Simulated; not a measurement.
# CrN2Cl2, PBE: a self-consistent calculation at fixed positions

Program: an electronic-structure code (development build), plane waves with its own PAW datasets. The cell is a known structure type with other elements put in, at an estimated volume. It was generated, and needn't be a real material.

## Input

Lengths are in Å, energies in eV and positions fractional. Keys for the starting density, mixing and convergence are left out.

```yaml
crystal:
  lattice:
    - [3.901368, 3.954205, 0.0]
    - [3.901368, -3.954205, 0.0]
    - [0.0, 0.0, -3.777606]
  atoms:
    - { symbol: Cr, position: [0.0, 0.0, 0.0] }
    - { symbol: "N", position: [0.25, 0.75, 0.0] }
    - { symbol: "N", position: [0.75, 0.25, 0.0] }
    - { symbol: Cl, position: [0.226, 0.226, 0.5] }
    - { symbol: Cl, position: [0.774, 0.774, 0.5] }
kpoints:
  mp_grid: { grid: [3, 3, 5], shift: [0.5, 0.5, 0.5] }
magnetization:
  spin_polarized: false
scf:
  occupations: { method: fermi_dirac }
  lower_state_search: "off"
hamiltonian:
  pseudopotentials: { kind: paw }
  xc: pbe
basis:
  ecutwfc: 420
```

## Result

- Free energy: -6297.4439 eV per cell, -1259.4888 eV per atom (its zero depends on the PAW datasets)
- Energy extrapolated to zero smearing: -6297.2688 eV per cell
- Valence electrons: 38
- k-points at the start of the run: 12
- Spin: not polarised

Electrons near each atom are the smooth valence density's integral over a sphere (radii in Å: Cr 1.40, N 1.02, Cl 1.28). The spheres may overlap, only waves up to 11 Å⁻¹ are summed, and the values aren't ionic charges.

| Atom | Electrons |
|---|---|
| Cr 1 | 13.26 |
| N 2 | 4.24 |
| N 3 | 4.24 |
| Cl 4 | 6.04 |
| Cl 5 | 6.04 |

Long-wave Fourier components of the smooth valence density, as its integral over the cell times exp(-iG·r), in electrons:

| h k l | d, Å | Re | Im |
|---|---|---|---|
| 0 1 0 | 5.554 | 13.7 | 0.00 |
| 1 0 0 | 5.554 | 13.7 | 0.00 |
| 1 -1 0 | 3.954 | 12.1 | 0.00 |
| 1 1 0 | 3.901 | 9.58 | 0.00 |
| 0 0 1 | 3.778 | 9.04 | 0.00 |
| 0 1 1 | 3.124 | 8.33 | 0.00 |
| 0 1 -1 | 3.124 | 8.33 | 0.00 |
| 1 0 1 | 3.124 | 8.33 | 0.00 |
| 1 0 -1 | 3.124 | 8.33 | 0.00 |
| 0 2 0 | 2.777 | -2.93 | 0.00 |
| 2 0 0 | 2.777 | -2.93 | 0.00 |
| 1 -1 1 | 2.732 | -3.10 | 0.00 |
| 1 -1 -1 | 2.732 | -3.10 | 0.00 |
| 1 1 1 | 2.714 | 20.3 | 0.00 |

This state isn't known to be the ground state.
